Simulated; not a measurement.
# Co2O6Sr2, PBE: a self-consistent calculation at fixed positions

Program: an electronic-structure code (development build), plane waves with its own PAW datasets. The cell is a known structure type with other elements put in, at an estimated volume. It was generated, and needn't be a real material.

## Input

Lengths are in Å, energies in eV and positions fractional. Keys for the starting density, mixing and convergence are left out.

```yaml
crystal:
  lattice:
    - [3.83280117, 0.0, 0.0]
    - [0.0, 3.83280117, 0.0]
    - [0.0, 0.0, 7.66560234]
  atoms:
    - { symbol: Co, position: [0.0, 0.0, 0.0], spin: 5.0 }
    - { symbol: Co, position: [0.0, 0.0, 0.5], spin: -5.0 }
    - { symbol: O, position: [0.5, 0.0, 0.0] }
    - { symbol: O, position: [0.5, 0.0, 0.5] }
    - { symbol: O, position: [0.0, 0.5, 0.0] }
    - { symbol: O, position: [0.0, 0.5, 0.5] }
    - { symbol: O, position: [0.0, 0.0, 0.25] }
    - { symbol: O, position: [0.0, 0.0, 0.75] }
    - { symbol: Sr, position: [0.5, 0.5, 0.25] }
    - { symbol: Sr, position: [0.5, 0.5, 0.75] }
kpoints:
  mp_grid: { grid: [5, 5, 3], shift: [0.5, 0.5, 0.5] }
magnetization:
  spin_polarized: true
scf:
  occupations: { method: fermi_dirac, width: 0.0137 }
hamiltonian:
  pseudopotentials: { kind: paw }
  xc: pbe
basis:
  ecutwfc: 420
```

## Result

- Free energy: -20747.4998 eV per cell, -2074.7500 eV per atom (its zero depends on the PAW datasets)
- Energy extrapolated to zero smearing: -20747.4954 eV per cell
- Valence electrons: 90
- k-points at the start of the run: 38 (the crystal's symmetry wasn't imposed)
- Spin: collinear
- Total spin moment of the cell: about -5.2 μB

Electrons near each atom are the smooth valence density's integral over a sphere (radii in Å: Co 1.39, O 0.95, Sr 1.40). The spheres may overlap, only waves up to 11 Å⁻¹ are summed, and the values aren't ionic charges. The spin moments are the program's own, from other spheres that don't overlap.

| Atom | Electrons | Spin moment, μB |
|---|---|---|
| Co 1 | 17.68 | -1.87 |
| Co 2 | 17.68 | -1.87 |
| O 3 | 5.65 | -0.19 |
| O 4 | 5.65 | -0.19 |
| O 5 | 5.65 | -0.19 |
| O 6 | 5.65 | -0.19 |
| O 7 | 5.65 | -0.17 |
| O 8 | 5.65 | -0.17 |
| Sr 9 | 8.02 | -0.01 |
| Sr 10 | 8.02 | -0.01 |

Long-wave Fourier components of the smooth valence density, as its integral over the cell times exp(-iG·r), in electrons:

| h k l | d, Å | Re | Im |
|---|---|---|---|
| 0 0 2 | 3.833 | 25.5 | 0.00 |
| 0 1 0 | 3.833 | 25.5 | 0.00 |
| 1 0 0 | 3.833 | 25.5 | 0.00 |
| 0 1 2 | 2.710 | 23.2 | 0.00 |
| 0 1 -2 | 2.710 | 23.2 | 0.00 |
| 1 0 2 | 2.710 | 23.2 | 0.00 |
| 1 0 -2 | 2.710 | 23.2 | 0.00 |
| 1 1 0 | 2.710 | 23.1 | 0.00 |
| 1 -1 0 | 2.710 | 23.1 | 0.00 |
| 1 1 2 | 2.213 | -5.78 | 0.00 |
| 1 1 -2 | 2.213 | -5.78 | 0.00 |
| 1 -1 2 | 2.213 | -5.78 | 0.00 |
| 1 -1 -2 | 2.213 | -5.78 | 0.00 |
| 0 0 4 | 1.916 | 39.2 | 0.00 |

This state isn't known to be the ground state.
